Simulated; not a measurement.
# Sn2LaNi2, a composed functional: a self-consistent calculation at fixed positions

Program: an electronic-structure code (development build), plane waves with its own PAW datasets. The cell matches entry 1539400 of the Crystallography Open Database, at 0.988 times its volume per atom.

## Input

Lengths are in Å, energies in eV and positions fractional. Keys for the starting density, mixing and convergence are left out.

```yaml
crystal:
  lattice:
    - [0.0, 4.443196, 0.0]
    - [4.443196, 0.0, 0.0]
    - [2.221598, 2.221598, -5.074665]
  atoms:
    - { symbol: Sn, position: [0.375, 0.375, 0.25] }
    - { symbol: Sn, position: [0.625, 0.625, 0.75] }
    - { symbol: La, position: [0.0, 0.0, 0.0] }
    - { symbol: Ni, position: [0.75, 0.25, 0.5], spin: 2.0 }
    - { symbol: Ni, position: [0.25, 0.75, 0.5], spin: 2.0 }
kpoints:
  mp_grid: { grid: [5, 5, 4], shift: [0, 0, 0] }
magnetization:
  spin_polarized: true
scf:
  occupations: { method: gaussian, width: 0.0193 }
hamiltonian:
  pseudopotentials: { kind: paw }
  xc:
    exchange: pbe
    correlation: pbe
    exx: [{ coeff: 0.205, omega: 0.587 }, { coeff: 0.044 }]
basis:
  ecutwfc: 420
```

## Result

- Free energy: -29986.7799 eV per cell, -5997.3560 eV per atom (its zero depends on the PAW datasets)
- Energy extrapolated to zero smearing: -29986.7799 eV per cell
- Valence electrons: 75
- k-points at the start of the run: 33
- Spin: collinear, with every site's spin moment under 0.01 μB

Electrons near each atom are the smooth valence density's integral over a sphere (radii in Å: Sn 1.40, La 1.40, Ni 1.38). The spheres may overlap, only waves up to 11 Å⁻¹ are summed, and the values aren't ionic charges.

| Atom | Electrons |
|---|---|
| Sn 1 | 12.58 |
| Sn 2 | 12.58 |
| La 3 | 8.16 |
| Ni 4 | 17.72 |
| Ni 5 | 17.72 |

Long-wave Fourier components of the smooth valence density, as its integral over the cell times exp(-iG·r), in electrons:

| h k l | d, Å | Re | Im |
|---|---|---|---|
| 0 0 1 | 5.075 | -25.1 | 0.00 |
| 0 1 0 | 4.070 | -8.34 | 0.00 |
| 0 1 1 | 4.070 | -8.34 | 0.00 |
| 1 0 0 | 4.070 | -8.34 | 0.00 |
| 1 0 1 | 4.070 | -8.34 | 0.00 |
| 1 1 1 | 3.142 | -6.82 | 0.00 |
| 1 -1 0 | 3.142 | -6.82 | 0.00 |
| 0 1 2 | 2.692 | 13.6 | 0.00 |
| 0 1 -1 | 2.692 | 13.6 | 0.00 |
| 1 0 2 | 2.692 | 13.6 | 0.00 |
| 1 0 -1 | 2.692 | 13.6 | 0.00 |
| 1 1 0 | 2.671 | 28.9 | 0.00 |
| 1 1 2 | 2.671 | 28.9 | 0.00 |
| 1 -1 1 | 2.671 | 28.9 | 0.00 |

This state isn't known to be the ground state.
